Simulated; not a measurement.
# O2TmRb, PBE: a self-consistent calculation at fixed positions

Program: an electronic-structure code (development build), plane waves with its own PAW datasets. The cell is strained, with displaced atoms. It was generated, and needn't be a real material.

## Input

Lengths are in Å, energies in eV and positions fractional. Keys for the starting density, mixing and convergence are left out.

```yaml
crystal:
  lattice:
    - [1.664962, 2.93378, 0.001448]
    - [-1.697974, 2.952839, 0.005673]
    - [0.003061, -1.954477, 6.298177]
  atoms:
    - { symbol: O, position: [0.184148, 0.266341, 0.678898] }
    - { symbol: O, position: [0.810573, 0.76094, 0.339501] }
    - { symbol: Tm, position: [0.490321, 0.511, 0.511817] }
    - { symbol: Rb, position: [0.010726, 0.002496, 0.001657] }
kpoints:
  mp_grid: { grid: [6, 6, 3], shift: [0.5, 0.0, 0.5] }
magnetization:
  spin_polarized: false
scf:
  occupations: { method: fermi_dirac }
  lower_state_search: "off"
hamiltonian:
  pseudopotentials: { kind: paw }
  xc: pbe
basis:
  ecutwfc: 420
```

## Result

- Free energy: -17317.6514 eV per cell, -4329.4129 eV per atom (its zero depends on the PAW datasets)
- Energy extrapolated to zero smearing: -17317.4568 eV per cell
- Valence electrons: 44
- k-points at the start of the run: 54
- Spin: not polarised

Electrons near each atom are the smooth valence density's integral over a sphere (radii in Å: O 0.95, Tm 1.40, Rb 1.40). The spheres may overlap, only waves up to 11 Å⁻¹ are summed, and the values aren't ionic charges.

| Atom | Electrons |
|---|---|
| O 1 | 5.71 |
| O 2 | 5.69 |
| Tm 3 | 21.23 |
| Rb 4 | 7.58 |

Long-wave Fourier components of the smooth valence density, as the integral over the cell of the density times exp(-iG·r), in electrons:

| h k l | d, Å | Re | Im |
|---|---|---|---|
| 0 0 1 | 6.301 | -18.9 | 1.77 |
| 0 0 2 | 3.150 | 15.3 | -1.91 |
| 1 1 -1 | 2.907 | -10.3 | -1.31 |
| 0 1 0 | 2.901 | -11.5 | 1.01 |
| 1 0 0 | 2.872 | -7.87 | -1.14 |
| 1 1 0 | 2.812 | 10.8 | 0.12 |
| 0 1 -1 | 2.800 | 11.3 | 0.27 |
| 1 0 -1 | 2.778 | 10.0 | 1.17 |
| 0 1 1 | 2.497 | 23.9 | -3.09 |
| 1 1 -2 | 2.495 | 23.4 | 2.05 |
| 1 0 1 | 2.474 | 21.8 | -0.64 |
| 1 1 1 | 2.325 | -4.88 | 0.12 |
| 0 1 -2 | 2.314 | -4.24 | -0.84 |
| 1 0 -2 | 2.305 | -6.09 | -2.30 |

This state isn't known to be the ground state. Spin polarisation was switched off, and a magnetic state may lie much lower.
